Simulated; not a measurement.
# DyB, PBE: a self-consistent calculation at fixed positions

Program: an electronic-structure code (development build), plane waves with its own PAW datasets. The cell is a crystal's, with a point defect. It was generated, and needn't be a real material.

## Input

Lengths are in Å, energies in eV and positions fractional. Keys for the starting density, mixing and convergence are left out.

```yaml
crystal:
  lattice:
    - [-0.049925, 2.612524, 2.609526]
    - [2.770797, -0.054268, 2.613869]
    - [2.653137, 2.499207, 0.063392]
  atoms:
    - { symbol: Dy, position: [0.030181, 0.9724, 0.00481] }
    - { symbol: B, position: [0.508539, 0.507564, 0.490412] }
kpoints:
  mp_grid: { grid: [6, 6, 6], shift: [0.5, 0.0, 0.0] }
magnetization:
  spin_polarized: false
scf:
  occupations: { method: gaussian, width: 0.0728 }
  lower_state_search: "off"
hamiltonian:
  pseudopotentials: { kind: paw }
  xc: pbe
basis:
  ecutwfc: 420
```

## Result

- Free energy: -10756.4559 eV per cell, -5378.2280 eV per atom (its zero depends on the PAW datasets)
- Energy extrapolated to zero smearing: -10756.4055 eV per cell
- Valence electrons: 23
- k-points at the start of the run: 108
- Spin: not polarised

Electrons near each atom are the smooth valence density's integral over a sphere (radii in Å: Dy 1.40, B 1.15). The spheres may overlap, only waves up to 11 Å⁻¹ are summed, and the values aren't ionic charges.

| Atom | Electrons |
|---|---|
| Dy 1 | 17.97 |
| B 2 | 2.54 |

Long-wave Fourier components of the smooth valence density, as its integral over the cell times exp(-iG·r), in electrons:

| h k l | d, Å | Re | Im |
|---|---|---|---|
| 0 1 0 | 3.099 | 11.3 | 2.33 |
| 1 0 0 | 3.097 | 11.2 | -2.38 |
| 1 1 1 | 3.022 | 11.3 | -0.54 |
| 0 0 1 | 2.925 | 11.1 | -0.47 |
| 0 1 1 | 2.732 | 12.8 | 1.68 |
| 1 1 0 | 2.579 | 12.2 | -0.29 |
| 1 0 1 | 2.579 | 12.0 | -2.41 |
| 1 -1 0 | 1.938 | 8.08 | -2.94 |
| 1 2 1 | 1.901 | 8.33 | 0.99 |
| 1 0 -1 | 1.851 | 7.98 | -1.27 |
| 2 1 1 | 1.846 | 7.80 | -1.84 |
| 1 1 2 | 1.819 | 7.86 | -0.57 |
| 0 1 -1 | 1.802 | 7.58 | 1.49 |
| 0 2 1 | 1.668 | 6.22 | 2.09 |

This state isn't known to be the ground state.
